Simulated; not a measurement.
# CrZn11F24, PBE: a self-consistent calculation at fixed positions

Program: an electronic-structure code (development build), plane waves with its own PAW datasets. The cell is a crystal's, with a point defect. It was generated, and needn't be a real material.

## Input

Lengths are in Å, energies in eV and positions fractional. Keys for the starting density, mixing and convergence are left out.

```yaml
crystal:
  lattice:
    - [4.74164044, 4.74164044, 0.0]
    - [-4.74164044, 4.74164044, 0.0]
    - [0.0, 0.0, 9.38844808]
  atoms:
    - { symbol: Cr, position: [0.0, 0.0, 0.0], spin: -0.46 }
    - { symbol: Zn, position: [0.0, 0.0, 0.333333333] }
    - { symbol: Zn, position: [0.0, 0.0, 0.666666667] }
    - { symbol: Zn, position: [0.5, 0.5, 0.0] }
    - { symbol: Zn, position: [0.5, 0.5, 0.333333333] }
    - { symbol: Zn, position: [0.5, 0.5, 0.666666667] }
    - { symbol: Zn, position: [0.5, 0.0, 0.166666667] }
    - { symbol: Zn, position: [0.5, 0.0, 0.5] }
    - { symbol: Zn, position: [0.5, 0.0, 0.833333333] }
    - { symbol: Zn, position: [0.0, 0.5, 0.166666667] }
    - { symbol: Zn, position: [0.0, 0.5, 0.5] }
    - { symbol: Zn, position: [0.0, 0.5, 0.833333333] }
    - { symbol: F, position: [0.302361474, 0.0, 0.0] }
    - { symbol: F, position: [0.304, 0.0, 0.333333333] }
    - { symbol: F, position: [0.304, 0.0, 0.666666667] }
    - { symbol: F, position: [0.804, 0.5, 0.0] }
    - { symbol: F, position: [0.804, 0.5, 0.333333333] }
    - { symbol: F, position: [0.804, 0.5, 0.666666667] }
    - { symbol: F, position: [0.697638526, 0.0, 0.0] }
    - { symbol: F, position: [0.696, 0.0, 0.333333333] }
    - { symbol: F, position: [0.696, 0.0, 0.666666667] }
    - { symbol: F, position: [0.196, 0.5, 0.0] }
    - { symbol: F, position: [0.196, 0.5, 0.333333333] }
    - { symbol: F, position: [0.196, 0.5, 0.666666667] }
    - { symbol: F, position: [0.5, 0.696, 0.166666667] }
    - { symbol: F, position: [0.5, 0.696, 0.5] }
    - { symbol: F, position: [0.5, 0.696, 0.833333333] }
    - { symbol: F, position: [0.0, 0.194946145, 0.165770531] }
    - { symbol: F, position: [0.0, 0.196, 0.5] }
    - { symbol: F, position: [0.0, 0.194946145, 0.834229469] }
    - { symbol: F, position: [0.5, 0.304, 0.166666667] }
    - { symbol: F, position: [0.5, 0.304, 0.5] }
    - { symbol: F, position: [0.5, 0.304, 0.833333333] }
    - { symbol: F, position: [0.0, 0.805053855, 0.165770531] }
    - { symbol: F, position: [0.0, 0.804, 0.5] }
    - { symbol: F, position: [0.0, 0.805053855, 0.834229469] }
kpoints:
  mp_grid: { grid: [3, 3, 2], shift: [0.5, 0.5, 0.5] }
magnetization:
  spin_polarized: true
scf:
  occupations: { method: fermi_dirac, width: 0.0702 }
  lower_state_search: "off"
hamiltonian:
  pseudopotentials: { kind: paw }
  xc: pbe
basis:
  ecutwfc: 420
```

## Result

- Free energy: -59303.0410 eV per cell, -1647.3067 eV per atom (its zero depends on the PAW datasets)
- Valence electrons: 314
- Spin: collinear

Electrons near each atom are the smooth valence density's integral over a sphere (radii in Å: Cr 1.40, Zn 1.40, F 0.96). The spheres may overlap, only waves up to 11 Å⁻¹ are summed, and the values aren't ionic charges. The spin moments are the program's own, from other spheres that don't overlap.

| Atom | Electrons | Spin moment, μB |
|---|---|---|
| Cr 1 | 13.55 | -2.99 |
| Zn 2 | 11.56 | 0.00 |
| Zn 3 | 11.56 | 0.00 |
| Zn 4 | 11.56 | 0.00 |
| Zn 5 | 11.56 | 0.00 |
| Zn 6 | 11.56 | 0.00 |
| Zn 7 | 11.55 | 0.00 |
| Zn 8 | 11.55 | 0.00 |
| Zn 9 | 11.55 | 0.00 |
| Zn 10 | 11.54 | 0.00 |
| Zn 11 | 11.56 | 0.00 |
| Zn 12 | 11.54 | 0.00 |
| F 13 | 6.75 | -0.02 |
| F 14 | 6.74 | 0.00 |
| F 15 | 6.74 | 0.00 |
| F 16 | 6.74 | 0.00 |
| F 17 | 6.74 | 0.00 |
| F 18 | 6.74 | 0.00 |
| F 19 | 6.75 | -0.02 |
| F 20 | 6.74 | 0.00 |
| F 21 | 6.74 | 0.00 |
| F 22 | 6.74 | 0.00 |
| F 23 | 6.74 | 0.00 |
| F 24 | 6.74 | 0.00 |
| F 25 | 6.74 | 0.00 |
| F 26 | 6.74 | 0.00 |
| F 27 | 6.74 | 0.00 |
| F 28 | 6.75 | -0.01 |
| F 29 | 6.74 | 0.00 |
| F 30 | 6.75 | -0.01 |
| F 31 | 6.74 | 0.00 |
| F 32 | 6.74 | 0.00 |
| F 33 | 6.74 | 0.00 |
| F 34 | 6.75 | -0.01 |
| F 35 | 6.74 | 0.00 |
| F 36 | 6.75 | -0.01 |

Long-wave Fourier components of the smooth valence density, as its integral over the cell times exp(-iG·r), in electrons:

| h k l | d, Å | Re | Im |
|---|---|---|---|
| 0 0 1 | 9.388 | 1.92 | 0.00 |
| 0 1 0 | 6.706 | 1.83 | 0.00 |
| 1 0 0 | 6.706 | 1.78 | 0.00 |
| 0 1 1 | 5.457 | 1.68 | 0.00 |
| 0 1 -1 | 5.457 | 1.68 | 0.00 |
| 1 0 1 | 5.457 | 1.82 | 0.00 |
| 1 0 -1 | 5.457 | 1.82 | 0.00 |
| 1 1 0 | 4.742 | 1.75 | 0.00 |
| 1 -1 0 | 4.742 | 1.75 | 0.00 |
| 0 0 2 | 4.694 | 1.73 | 0.00 |
| 1 1 1 | 4.232 | 1.61 | 0.00 |
| 1 1 -1 | 4.232 | 1.61 | 0.00 |
| 1 -1 1 | 4.232 | 1.61 | 0.00 |
| 1 -1 -1 | 4.232 | 1.61 | 0.00 |

This state isn't known to be the ground state.
